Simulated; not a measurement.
# SeO2AsH, a composed functional: a self-consistent calculation at fixed positions

Program: an electronic-structure code (development build), plane waves with its own PAW datasets. The system is an isolated atom, molecule or cluster in a periodic box.

## Input

Lengths are in Å, energies in eV and positions fractional. Keys for the starting density, mixing and convergence are left out.

```yaml
crystal:
  lattice:
    - [12.355626, 0.0, 0.0]
    - [0.0, 14.589347, 0.0]
    - [0.0, 0.0, 11.348235]
  atoms:
    - { symbol: Se, position: [0.402700115, 0.612230452, 0.561551891] }
    - { symbol: O, position: [0.427554503, 0.493455019, 0.501543194] }
    - { symbol: As, position: [0.553801108, 0.448464877, 0.556063022] }
    - { symbol: O, position: [0.597299885, 0.341044192, 0.540056818] }
    - { symbol: H, position: [0.407541444, 0.658955808, 0.438448109] }
kpoints:
  mp_grid: { grid: [1, 1, 1], shift: [0.0, 0.0, 0.0] }
magnetization:
  spin_polarized: false
scf:
  occupations: { method: fixed }
  lower_state_search: "off"
hamiltonian:
  pseudopotentials: { kind: paw }
  xc: { exchange: r2scan, correlation: pbe }
basis:
  ecutwfc: 500
```

## Result

- Free energy: -11490.2875 eV per cell, -2298.0575 eV per atom (its zero depends on the PAW datasets)
- Valence electrons: 44
- k-points at the start of the run: 1
- Spin: not polarised

Electrons near each atom are the smooth valence density's integral over a sphere (radii in Å: Se 1.40, O 0.95, As 1.40, H 0.66). The spheres may overlap, only waves up to 11 Å⁻¹ are summed, and the values aren't ionic charges.

| Atom | Electrons |
|---|---|
| Se 1 | 15.16 |
| O 2 | 5.70 |
| As 3 | 14.90 |
| O 4 | 5.64 |
| H 5 | 0.64 |

Long-wave Fourier components of the smooth valence density, as its integral over the cell times exp(-iG·r), in electrons:

| h k l | d, Å | Re | Im |
|---|---|---|---|
| 0 1 0 | 14.589 | -35.4 | 0.85 |
| 1 0 0 | 12.356 | -37.3 | -3.74 |
| 0 0 1 | 11.348 | -40.4 | 12.0 |
| 1 1 0 | 9.429 | 40.7 | 3.15 |
| 1 -1 0 | 9.429 | 20.0 | 3.36 |
| 0 1 1 | 8.957 | 31.9 | -10.0 |
| 0 1 -1 | 8.957 | 33.2 | 9.14 |
| 1 0 1 | 8.358 | 34.9 | -6.76 |
| 1 0 -1 | 8.358 | 33.7 | 13.5 |
| 0 2 0 | 7.295 | 16.1 | -1.45 |
| 1 1 1 | 7.252 | -37.4 | 8.14 |
| 1 1 -1 | 7.252 | -37.3 | -14.5 |
| 1 -1 1 | 7.252 | -19.2 | 2.23 |
| 1 -1 -1 | 7.252 | -17.8 | -7.93 |

This state isn't known to be the ground state.
